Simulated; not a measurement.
# Rb2PtCl6, PBE: a self-consistent calculation at fixed positions

Program: an electronic-structure code (development build), plane waves with its own PAW datasets. The cell matches entry 1010398 of the Crystallography Open Database, at 1.015 times its volume per atom.

## Input

Lengths are in Å, energies in eV and positions fractional. Keys for the starting density, mixing and convergence are left out.

```yaml
crystal:
  lattice:
    - [0.0, 4.965742, 4.965742]
    - [4.965742, 0.0, 4.965742]
    - [4.965742, 4.965742, 0.0]
  atoms:
    - { symbol: Rb, position: [0.25, 0.25, 0.25] }
    - { symbol: Rb, position: [0.75, 0.75, 0.75] }
    - { symbol: Pt, position: [0.0, 0.0, 0.0] }
    - { symbol: Cl, position: [0.76, 0.24, 0.24] }
    - { symbol: Cl, position: [0.24, 0.76, 0.24] }
    - { symbol: Cl, position: [0.24, 0.76, 0.76] }
    - { symbol: Cl, position: [0.76, 0.24, 0.76] }
    - { symbol: Cl, position: [0.24, 0.24, 0.76] }
    - { symbol: Cl, position: [0.76, 0.76, 0.24] }
kpoints:
  mp_grid: { grid: [3, 3, 3], shift: [0.0, 0.0, 0.0] }
magnetization:
  spin_polarized: false
scf:
  occupations: { method: fermi_dirac }
  lower_state_search: "off"
hamiltonian:
  pseudopotentials: { kind: paw }
  xc: pbe
basis:
  ecutwfc: 420
```

## Result

- Free energy: -25545.7867 eV per cell, -2838.4207 eV per atom (its zero depends on the PAW datasets)
- Energy extrapolated to zero smearing: -25545.7865 eV per cell
- Valence electrons: 78
- k-points at the start of the run: 4
- Spin: not polarised

Electrons near each atom are the smooth valence density's integral over a sphere (radii in Å: Rb 1.40, Pt 1.40, Cl 1.28). The spheres may overlap, only waves up to 11 Å⁻¹ are summed, and the values aren't ionic charges.

| Atom | Electrons |
|---|---|
| Rb 1 | 7.44 |
| Rb 2 | 7.44 |
| Pt 3 | 16.97 |
| Cl 4 | 6.20 |
| Cl 5 | 6.20 |
| Cl 6 | 6.20 |
| Cl 7 | 6.20 |
| Cl 8 | 6.20 |
| Cl 9 | 6.20 |

Long-wave Fourier components of the smooth valence density, as its integral over the cell times exp(-iG·r), in electrons:

| h k l | d, Å | Re | Im |
|---|---|---|---|
| 0 0 1 | 5.734 | 17.5 | 0.00 |
| 0 1 0 | 5.734 | 17.5 | 0.00 |
| 1 0 0 | 5.734 | 17.5 | 0.00 |
| 1 1 1 | 5.734 | 17.5 | 0.00 |
| 0 1 1 | 4.966 | 12.6 | 0.00 |
| 1 0 1 | 4.966 | 12.6 | 0.00 |
| 1 1 0 | 4.966 | 12.6 | 0.00 |
| 0 1 -1 | 3.511 | 13.6 | 0.00 |
| 1 0 -1 | 3.511 | 13.6 | 0.00 |
| 1 1 2 | 3.511 | 13.6 | 0.00 |
| 1 -1 0 | 3.511 | 13.6 | 0.00 |
| 1 2 1 | 3.511 | 13.6 | 0.00 |
| 2 1 1 | 3.511 | 13.6 | 0.00 |
| 0 1 2 | 2.994 | 10.3 | 0.00 |

This state isn't known to be the ground state.
